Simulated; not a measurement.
# NiF2C2S2, PBE: a self-consistent calculation at fixed positions

Program: an electronic-structure code (development build), plane waves with its own PAW datasets. The cell is a known structure type with other elements put in, then strained and with its atoms displaced. It was generated, and needn't be a real material.

## Input

Lengths are in Å, energies in eV and positions fractional. Keys for the starting density, mixing and convergence are left out.

```yaml
crystal:
  lattice:
    - [-0.015914, 3.581397, 0.019326]
    - [5.261516, -1.813801, -0.01388]
    - [1.858768, -0.039539, -5.856829]
  atoms:
    - { symbol: Ni, position: [0.013203, 0.993128, 0.992665] }
    - { symbol: F, position: [0.838444, 0.730172, 0.821278] }
    - { symbol: F, position: [0.139093, 0.265468, 0.163041] }
    - { symbol: C, position: [0.772174, 0.533734, 0.775497] }
    - { symbol: C, position: [0.237276, 0.493627, 0.211437] }
    - { symbol: S, position: [0.61911, 0.248599, 0.754544] }
    - { symbol: S, position: [0.382915, 0.7524, 0.260514] }
kpoints:
  mp_grid: { grid: [5, 4, 3], shift: [0.0, 0.0, 0.0] }
magnetization:
  spin_polarized: false
scf:
  occupations: { method: fermi_dirac }
  lower_state_search: "off"
hamiltonian:
  pseudopotentials: { kind: paw }
  xc: pbe
basis:
  ecutwfc: 420
```

## Result

- Free energy: -9750.3268 eV per cell, -1392.9038 eV per atom (its zero depends on the PAW datasets)
- Energy extrapolated to zero smearing: -9750.2577 eV per cell
- Valence electrons: 52
- k-points at the start of the run: 31
- Spin: not polarised

Electrons near each atom are the smooth valence density's integral over a sphere (radii in Å: Ni 1.38, F 0.96, C 1.06, S 1.32). The spheres may overlap, only waves up to 11 Å⁻¹ are summed, and the values aren't ionic charges.

| Atom | Electrons |
|---|---|
| Ni 1 | 17.73 |
| F 2 | 7.09 |
| F 3 | 6.86 |
| C 4 | 5.54 |
| C 5 | 4.76 |
| S 6 | 5.88 |
| S 7 | 5.99 |

Long-wave Fourier components of the smooth valence density, as its integral over the cell times exp(-iG·r), in electrons:

| h k l | d, Å | Re | Im |
|---|---|---|---|
| 0 0 1 | 5.855 | 23.8 | 1.08 |
| 0 1 0 | 5.006 | 8.40 | 1.13 |
| 0 1 1 | 4.546 | 10.9 | 0.33 |
| 1 -1 0 | 3.377 | 18.3 | -1.31 |
| 1 0 0 | 3.366 | 16.9 | -0.76 |
| 0 1 -1 | 3.338 | 17.0 | -0.60 |
| 1 -1 -1 | 3.079 | 2.71 | -2.59 |
| 1 0 1 | 3.042 | 1.32 | -0.96 |
| 0 1 2 | 2.946 | 9.22 | 0.97 |
| 0 0 2 | 2.928 | -1.09 | 0.76 |
| 1 0 -1 | 2.809 | 30.3 | -1.69 |
| 1 -1 1 | 2.793 | 29.9 | 0.19 |
| 0 2 1 | 2.605 | 11.4 | 1.30 |
| 0 2 0 | 2.503 | 3.03 | 0.19 |

This state isn't known to be the ground state.
